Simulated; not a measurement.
# FeF6Rb2Na, RPBE +U: a self-consistent calculation at fixed positions

Program: an electronic-structure code (development build), plane waves with its own PAW datasets. The cell is strained, with displaced atoms. It was generated, and needn't be a real material.

## Input

Lengths are in Å, energies in eV and positions fractional. Keys for the starting density, mixing and convergence are left out.

```yaml
crystal:
  lattice:
    - [0.22162, 4.291586, 4.389556]
    - [4.528483, 0.170119, 4.441057]
    - [4.53883, 4.353433, 0.159772]
  atoms:
    - { symbol: Fe, position: [0.004884, 0.004929, 0.99731] }
    - { symbol: F, position: [0.774752, 0.221731, 0.215779] }
    - { symbol: F, position: [0.234084, 0.769324, 0.232152] }
    - { symbol: F, position: [0.24578, 0.751772, 0.778597] }
    - { symbol: F, position: [0.780296, 0.213199, 0.791631] }
    - { symbol: F, position: [0.218875, 0.23856, 0.763537] }
    - { symbol: F, position: [0.764405, 0.781107, 0.22246] }
    - { symbol: Rb, position: [0.257515, 0.262515, 0.239723] }
    - { symbol: Rb, position: [0.757043, 0.750681, 0.740205] }
    - { symbol: Na, position: [0.485885, 0.496319, 0.514641] }
kpoints:
  mp_grid: { grid: [4, 4, 4], shift: [0.0, 0.0, 0.5] }
magnetization:
  spin_polarized: true
scf:
  occupations: { method: gaussian, width: 0.2915 }
hamiltonian:
  pseudopotentials: { kind: paw }
  xc: rpbe
  hubbard:
    projectors: all-electron-ortho-atomic
    sites: [{ species: Fe, l: d, u_eff: 2.5 }]
    double_counting: amf
basis:
  ecutwfc: 420
```

## Result

- Free energy: -17395.1736 eV per cell, -1739.5174 eV per atom (its zero depends on the PAW datasets)
- Energy extrapolated to zero smearing: -17395.1736 eV per cell
- Valence electrons: 85
- k-points at the start of the run: 32
- Spin: collinear
- Total spin moment of the cell: about 1.0 μB

Electrons near each atom are the smooth valence density's integral over a sphere (radii in Å: Fe 1.40, F 0.96, Rb 1.40, Na 1.40). The spheres may overlap, only waves up to 11 Å⁻¹ are summed, and the values aren't ionic charges. The spin moments are the program's own, from other spheres that don't overlap.

| Atom | Electrons | Spin moment, μB |
|---|---|---|
| Fe 1 | 16.10 | 0.82 |
| F 2 | 6.71 | 0.00 |
| F 3 | 6.71 | 0.01 |
| F 4 | 6.69 | 0.00 |
| F 5 | 6.74 | 0.02 |
| F 6 | 6.72 | 0.01 |
| F 7 | 6.70 | 0.00 |
| Rb 8 | 7.47 | 0.00 |
| Rb 9 | 7.47 | 0.00 |
| Na 10 | 8.31 | 0.00 |

Eigenvalues of the Hubbard occupation matrices (spin up; spin down):

- Fe 1 3d: 0.22 0.26 1.00 1.00 1.00; 0.10 0.20 0.25 1.00 1.00

Long-wave Fourier components of the smooth valence density, as its integral over the cell times exp(-iG·r), in electrons:

| h k l | d, Å | Re | Im |
|---|---|---|---|
| 1 1 1 | 5.210 | 13.0 | -0.72 |
| 0 0 1 | 4.964 | 12.6 | 0.85 |
| 0 1 0 | 4.943 | 10.6 | -0.37 |
| 1 0 0 | 4.872 | 10.7 | -1.20 |
| 0 1 1 | 4.414 | 21.9 | -2.69 |
| 1 1 0 | 4.331 | 21.7 | 1.54 |
| 1 0 1 | 4.232 | 21.9 | 1.66 |
| 1 2 1 | 3.167 | 16.7 | -2.30 |
| 1 1 2 | 3.139 | 17.3 | 1.35 |
| 2 1 1 | 3.063 | 16.3 | -0.78 |
| 1 0 -1 | 3.021 | 15.9 | 0.88 |
| 0 1 -1 | 2.992 | 16.2 | -0.13 |
| 1 -1 0 | 2.978 | 15.8 | 4.32 |
| 1 2 2 | 2.730 | 2.05 | -1.13 |

This state isn't known to be the ground state.
